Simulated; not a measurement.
# SbFe2Na3O6, PBE: a self-consistent calculation at fixed positions

Program: an electronic-structure code (development build), plane waves with its own PAW datasets. The cell is strained, with displaced atoms. It was generated, and needn't be a real material.

## Input

Lengths are in Å, energies in eV and positions fractional. Keys for the starting density, mixing and convergence are left out.

```yaml
crystal:
  lattice:
    - [2.834099, 4.717502, 0.012639]
    - [2.698637, -4.639225, 0.014202]
    - [1.822807, 0.027083, -5.438063]
  atoms:
    - { symbol: Sb, position: [0.971955, 0.020039, 0.004686] }
    - { symbol: Fe, position: [0.730094, 0.398218, 0.980713] }
    - { symbol: Fe, position: [0.320858, 0.650603, 0.953082] }
    - { symbol: Na, position: [0.489191, 0.523285, 0.468374] }
    - { symbol: Na, position: [0.834338, 0.217301, 0.499861] }
    - { symbol: Na, position: [0.148386, 0.847641, 0.493152] }
    - { symbol: O, position: [0.593013, 0.902471, 0.215873] }
    - { symbol: O, position: [0.095389, 0.37993, 0.765485] }
    - { symbol: O, position: [0.37219, 0.060321, 0.811391] }
    - { symbol: O, position: [0.971775, 0.633587, 0.21508] }
    - { symbol: O, position: [0.731982, 0.801305, 0.835957] }
    - { symbol: O, position: [0.285509, 0.258258, 0.19435] }
kpoints:
  mp_grid: { grid: [4, 4, 4], shift: [0.5, 0.0, 0.0] }
magnetization:
  spin_polarized: false
scf:
  occupations: { method: fermi_dirac }
  lower_state_search: "off"
hamiltonian:
  pseudopotentials: { kind: paw }
  xc: pbe
basis:
  ecutwfc: 420
```

## Result

- Free energy: -23305.4609 eV per cell, -1942.1217 eV per atom (its zero depends on the PAW datasets)
- Energy extrapolated to zero smearing: -23305.3083 eV per cell
- Valence electrons: 110
- k-points at the start of the run: 32
- Spin: not polarised

Electrons near each atom are the smooth valence density's integral over a sphere (radii in Å: Sb 1.40, Fe 1.40, Na 1.40, O 0.95). The spheres may overlap, only waves up to 11 Å⁻¹ are summed, and the values aren't ionic charges.

| Atom | Electrons |
|---|---|
| Sb 1 | 13.98 |
| Fe 2 | 15.35 |
| Fe 3 | 15.80 |
| Na 4 | 8.60 |
| Na 5 | 8.47 |
| Na 6 | 8.48 |
| O 7 | 5.66 |
| O 8 | 5.75 |
| O 9 | 5.57 |
| O 10 | 5.61 |
| O 11 | 5.81 |
| O 12 | 5.59 |

Long-wave Fourier components of the smooth valence density, as its integral over the cell times exp(-iG·r), in electrons:

| h k l | d, Å | Re | Im |
|---|---|---|---|
| 0 0 1 | 5.447 | 25.9 | 2.82 |
| 1 -1 0 | 4.677 | -0.80 | 4.97 |
| 1 0 0 | 4.634 | 4.11 | 0.22 |
| 0 1 0 | 4.528 | -5.83 | 2.49 |
| 1 0 1 | 4.139 | 3.71 | 3.43 |
| 0 1 1 | 4.062 | -2.14 | 1.45 |
| 1 -1 1 | 3.549 | -3.88 | -0.60 |
| 1 -1 -1 | 3.547 | 5.01 | 5.91 |
| 1 0 -1 | 3.128 | -1.60 | 3.19 |
| 0 1 -1 | 3.096 | -4.54 | 2.96 |
| 0 0 2 | 2.723 | 25.9 | 12.3 |
| 1 1 1 | 2.723 | 5.20 | -0.31 |
| 2 -1 0 | 2.714 | 3.18 | -6.12 |
| 1 0 2 | 2.696 | 4.01 | -0.40 |

This state isn't known to be the ground state.
